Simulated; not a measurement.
# Sm2Os4, PBE: a self-consistent calculation at fixed positions

Program: an electronic-structure code (development build), plane waves with its own PAW datasets. The cell is a known structure type with other elements put in, at an estimated volume. It was generated, and needn't be a real material.

## Input

Lengths are in Å, energies in eV and positions fractional. Keys for the starting density, mixing and convergence are left out.

```yaml
crystal:
  lattice:
    - [0.0, 3.86625, 3.86625]
    - [3.86625, 0.0, 3.86625]
    - [3.86625, 3.86625, 0.0]
  atoms:
    - { symbol: Sm, position: [0.0, 0.0, 0.0] }
    - { symbol: Sm, position: [0.25, 0.25, 0.25] }
    - { symbol: Os, position: [0.625, 0.625, 0.625] }
    - { symbol: Os, position: [0.125, 0.625, 0.625] }
    - { symbol: Os, position: [0.625, 0.625, 0.125] }
    - { symbol: Os, position: [0.625, 0.125, 0.625] }
kpoints:
  mp_grid: { grid: [4, 4, 4], shift: [0.0, 0.0, 0.0] }
magnetization:
  spin_polarized: false
scf:
  occupations: { method: fermi_dirac }
  lower_state_search: "off"
hamiltonian:
  pseudopotentials: { kind: paw }
  xc: pbe
basis:
  ecutwfc: 420
```

## Result

- Free energy: -62019.5372 eV per cell, -10336.5895 eV per atom (its zero depends on the PAW datasets)
- Energy extrapolated to zero smearing: -62018.8504 eV per cell
- Valence electrons: 96
- k-points at the start of the run: 8
- Spin: not polarised

Electrons near each atom are the smooth valence density's integral over a sphere (radii in Å: Sm 1.40, Os 1.40). The spheres may overlap, only waves up to 11 Å⁻¹ are summed, and the values aren't ionic charges.

| Atom | Electrons |
|---|---|
| Sm 1 | 13.79 |
| Sm 2 | 13.79 |
| Os 3 | 14.81 |
| Os 4 | 14.81 |
| Os 5 | 14.81 |
| Os 6 | 14.81 |

Long-wave Fourier components of the smooth valence density, as the integral over the cell of the density times exp(-iG·r), in electrons:

| h k l | d, Å | Re | Im |
|---|---|---|---|
| 0 0 1 | 4.464 | -5.55 | 5.55 |
| 0 1 0 | 4.464 | -5.55 | 5.55 |
| 1 0 0 | 4.464 | -5.55 | 5.55 |
| 1 1 1 | 4.464 | -5.55 | -5.55 |
| 0 1 -1 | 2.734 | 15.5 | 0.00 |
| 1 0 -1 | 2.734 | 15.5 | 0.00 |
| 1 1 2 | 2.734 | 15.5 | 0.00 |
| 1 2 1 | 2.734 | 15.5 | 0.00 |
| 1 -1 0 | 2.734 | 15.5 | 0.00 |
| 2 1 1 | 2.734 | 15.5 | 0.00 |
| 1 1 -1 | 2.331 | 15.7 | -15.7 |
| 1 2 0 | 2.331 | 15.7 | 15.7 |
| 2 1 0 | 2.331 | 15.7 | 15.7 |
| 2 2 1 | 2.331 | 15.7 | -15.7 |

This state isn't known to be the ground state. Spin polarisation was switched off, and a magnetic state may lie much lower.
